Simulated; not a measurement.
# Ag4In2La2, r2SCAN: a self-consistent calculation at fixed positions

Program: an electronic-structure code (development build), plane waves with its own PAW datasets. The cell is strained, with displaced atoms. It was generated, and needn't be a real material.

## Input

Lengths are in Å, energies in eV and positions fractional. Keys for the starting density, mixing and convergence are left out.

```yaml
crystal:
  lattice:
    - [-3.556177, 7.108788, 3.553565]
    - [3.553111, -0.000449, 3.551398]
    - [3.553178, 3.553153, -0.000516]
  atoms:
    - { symbol: Ag, position: [0.128584, 0.385673, 0.254536] }
    - { symbol: Ag, position: [0.618951, 0.87863, 0.254843] }
    - { symbol: Ag, position: [0.36974, 0.132134, 0.739712] }
    - { symbol: Ag, position: [0.86664, 0.63095, 0.736824] }
    - { symbol: In, position: [0.000638, 0.010582, 0.996052] }
    - { symbol: In, position: [0.494017, 0.50304, 0.004487] }
    - { symbol: La, position: [0.252542, 0.738615, 0.494751] }
    - { symbol: La, position: [0.737938, 0.255414, 0.50492] }
kpoints:
  mp_grid: { grid: [3, 4, 5], shift: [0.0, 0.0, 0.5] }
magnetization:
  spin_polarized: false
scf:
  occupations: { method: methfessel_paxton, width: 0.0636 }
  lower_state_search: "off"
hamiltonian:
  pseudopotentials: { kind: paw }
  xc: r2scan
basis:
  ecutwfc: 500
```

## Result

- Free energy: -54171.7753 eV per cell, -6771.4719 eV per atom (its zero depends on the PAW datasets)
- Energy extrapolated to zero smearing: -54171.7754 eV per cell
- Valence electrons: 124
- k-points at the start of the run: 31
- Spin: not polarised

Electrons near each atom are the smooth valence density's integral over a sphere (radii in Å: Ag 1.40, In 1.40, La 1.40). The spheres may overlap, only waves up to 11 Å⁻¹ are summed, and the values aren't ionic charges.

| Atom | Electrons |
|---|---|
| Ag 1 | 18.14 |
| Ag 2 | 18.16 |
| Ag 3 | 18.17 |
| Ag 4 | 18.13 |
| In 5 | 11.45 |
| In 6 | 11.49 |
| La 7 | 8.27 |
| La 8 | 8.25 |

Long-wave Fourier components of the smooth valence density, as the integral over the cell of the density times exp(-iG·r), in electrons:

| h k l | d, Å | Re | Im |
|---|---|---|---|
| 1 0 0 | 8.209 | -1.87 | -1.06 |
| 1 0 1 | 4.285 | -0.82 | 0.32 |
| 0 1 1 | 4.285 | 1.87 | 0.22 |
| 0 1 0 | 4.284 | -1.26 | -0.04 |
| 2 0 0 | 4.104 | 4.76 | -0.14 |
| 0 0 1 | 4.103 | 3.72 | -0.11 |
| 1 -1 0 | 4.103 | 7.80 | 1.07 |
| 1 1 1 | 4.102 | 11.1 | -1.15 |
| 1 -1 -1 | 3.554 | -28.9 | -1.44 |
| 2 0 1 | 3.554 | -28.4 | -2.90 |
| 1 1 0 | 3.552 | -28.8 | 1.06 |
| 2 -1 0 | 3.261 | 2.37 | -0.58 |
| 1 0 -1 | 3.261 | 1.35 | -1.30 |
| 2 1 1 | 3.260 | 2.05 | -1.58 |

This state isn't known to be the ground state.
